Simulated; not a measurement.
# Zr4Fe4Cl24, r2SCAN: a self-consistent calculation at fixed positions

Program: an electronic-structure code (development build), plane waves with its own PAW datasets. The cell is strained, with displaced atoms. It was generated, and needn't be a real material.

## Input

Lengths are in Å, energies in eV and positions fractional. Keys for the starting density, mixing and convergence are left out.

```yaml
crystal:
  lattice:
    - [9.260888, 5.317842, -0.106373]
    - [-3.090801, 5.324491, -0.032201]
    - [3.015475, 5.21125, 11.405376]
  atoms:
    - { symbol: Zr, position: [0.466475, 0.105594, 0.742093] }
    - { symbol: Zr, position: [0.948569, 0.608401, 0.759685] }
    - { symbol: Zr, position: [0.047059, 0.398448, 0.255149] }
    - { symbol: Zr, position: [0.545604, 0.85407, 0.251051] }
    - { symbol: Fe, position: [0.122186, 0.13709, 0.7387] }
    - { symbol: Fe, position: [0.633183, 0.631359, 0.747006] }
    - { symbol: Fe, position: [0.38605, 0.373272, 0.236222] }
    - { symbol: Fe, position: [0.868505, 0.870463, 0.256247] }
    - { symbol: Cl, position: [0.36064, 0.356699, 0.617756] }
    - { symbol: Cl, position: [0.863416, 0.836129, 0.620141] }
    - { symbol: Cl, position: [0.053589, 0.360049, 0.642283] }
    - { symbol: Cl, position: [0.525657, 0.859008, 0.635044] }
    - { symbol: Cl, position: [0.19121, 0.858925, 0.617052] }
    - { symbol: Cl, position: [0.66569, 0.36392, 0.623039] }
    - { symbol: Cl, position: [0.408222, 0.389223, 0.862812] }
    - { symbol: Cl, position: [0.92165, 0.887051, 0.853569] }
    - { symbol: Cl, position: [0.044374, 0.371787, 0.869461] }
    - { symbol: Cl, position: [0.539287, 0.875047, 0.863647] }
    - { symbol: Cl, position: [0.234167, 0.924496, 0.876591] }
    - { symbol: Cl, position: [0.726971, 0.44254, 0.870654] }
    - { symbol: Cl, position: [0.143423, 0.173407, 0.359997] }
    - { symbol: Cl, position: [0.651338, 0.656765, 0.373326] }
    - { symbol: Cl, position: [0.473047, 0.127317, 0.369411] }
    - { symbol: Cl, position: [0.965997, 0.639036, 0.365036] }
    - { symbol: Cl, position: [0.343152, 0.648058, 0.370928] }
    - { symbol: Cl, position: [0.834279, 0.129456, 0.355126] }
    - { symbol: Cl, position: [0.081308, 0.127721, 0.12933] }
    - { symbol: Cl, position: [0.58835, 0.618518, 0.131436] }
    - { symbol: Cl, position: [0.452062, 0.11907, 0.125928] }
    - { symbol: Cl, position: [0.941613, 0.59364, 0.13334] }
    - { symbol: Cl, position: [0.275804, 0.540208, 0.128016] }
    - { symbol: Cl, position: [0.770226, 0.104672, 0.125025] }
kpoints:
  mp_grid: { grid: [2, 3, 2], shift: [0.0, 0.5, 0.5] }
magnetization:
  spin_polarized: false
scf:
  occupations: { method: fermi_dirac }
  lower_state_search: "off"
hamiltonian:
  pseudopotentials: { kind: paw }
  xc: r2scan
basis:
  ecutwfc: 500
```

## Result

- Free energy: -60772.6157 eV per cell, -1899.1442 eV per atom (its zero depends on the PAW datasets)
- Energy extrapolated to zero smearing: -60772.6094 eV per cell
- Valence electrons: 280
- k-points at the start of the run: 6
- Spin: not polarised

Electrons near each atom are the smooth valence density's integral over a sphere (radii in Å: Zr 1.40, Fe 1.40, Cl 1.28). The spheres may overlap, only waves up to 11 Å⁻¹ are summed, and the values aren't ionic charges.

| Atom | Electrons |
|---|---|
| Zr 1 | 10.31 |
| Zr 2 | 10.28 |
| Zr 3 | 10.38 |
| Zr 4 | 10.23 |
| Fe 5 | 15.82 |
| Fe 6 | 15.47 |
| Fe 7 | 15.52 |
| Fe 8 | 15.57 |
| Cl 9 | 6.23 |
| Cl 10 | 6.25 |
| Cl 11 | 6.55 |
| Cl 12 | 6.39 |
| Cl 13 | 6.21 |
| Cl 14 | 6.29 |
| Cl 15 | 6.25 |
| Cl 16 | 6.36 |
| Cl 17 | 6.33 |
| Cl 18 | 6.40 |
| Cl 19 | 6.25 |
| Cl 20 | 6.35 |
| Cl 21 | 6.34 |
| Cl 22 | 6.30 |
| Cl 23 | 6.27 |
| Cl 24 | 6.41 |
| Cl 25 | 6.33 |
| Cl 26 | 6.34 |
| Cl 27 | 6.26 |
| Cl 28 | 6.37 |
| Cl 29 | 6.30 |
| Cl 30 | 6.29 |
| Cl 31 | 6.36 |
| Cl 32 | 6.23 |

Long-wave Fourier components of the smooth valence density, as its integral over the cell times exp(-iG·r), in electrons:

| h k l | d, Å | Re | Im |
|---|---|---|---|
| 0 0 1 | 11.473 | -1.38 | -0.67 |
| 1 0 0 | 9.756 | -2.27 | 1.90 |
| 1 0 1 | 9.607 | 1.94 | 0.58 |
| 1 0 -1 | 6.278 | -1.55 | -0.40 |
| 1 0 2 | 6.160 | -6.29 | 0.28 |
| 0 1 0 | 5.962 | -4.66 | 0.12 |
| 0 1 1 | 5.930 | -3.97 | -1.78 |
| 0 0 2 | 5.736 | -104 | -3.60 |
| 1 -1 0 | 5.345 | 44.3 | 3.24 |
| 2 0 1 | 5.339 | 43.4 | 1.76 |
| 1 1 1 | 5.322 | 43.6 | -2.31 |
| 2 0 0 | 4.878 | 39.4 | 1.55 |
| 1 1 0 | 4.864 | -37.5 | -4.32 |
| 1 -1 -1 | 4.846 | -34.2 | 1.69 |

This state isn't known to be the ground state.
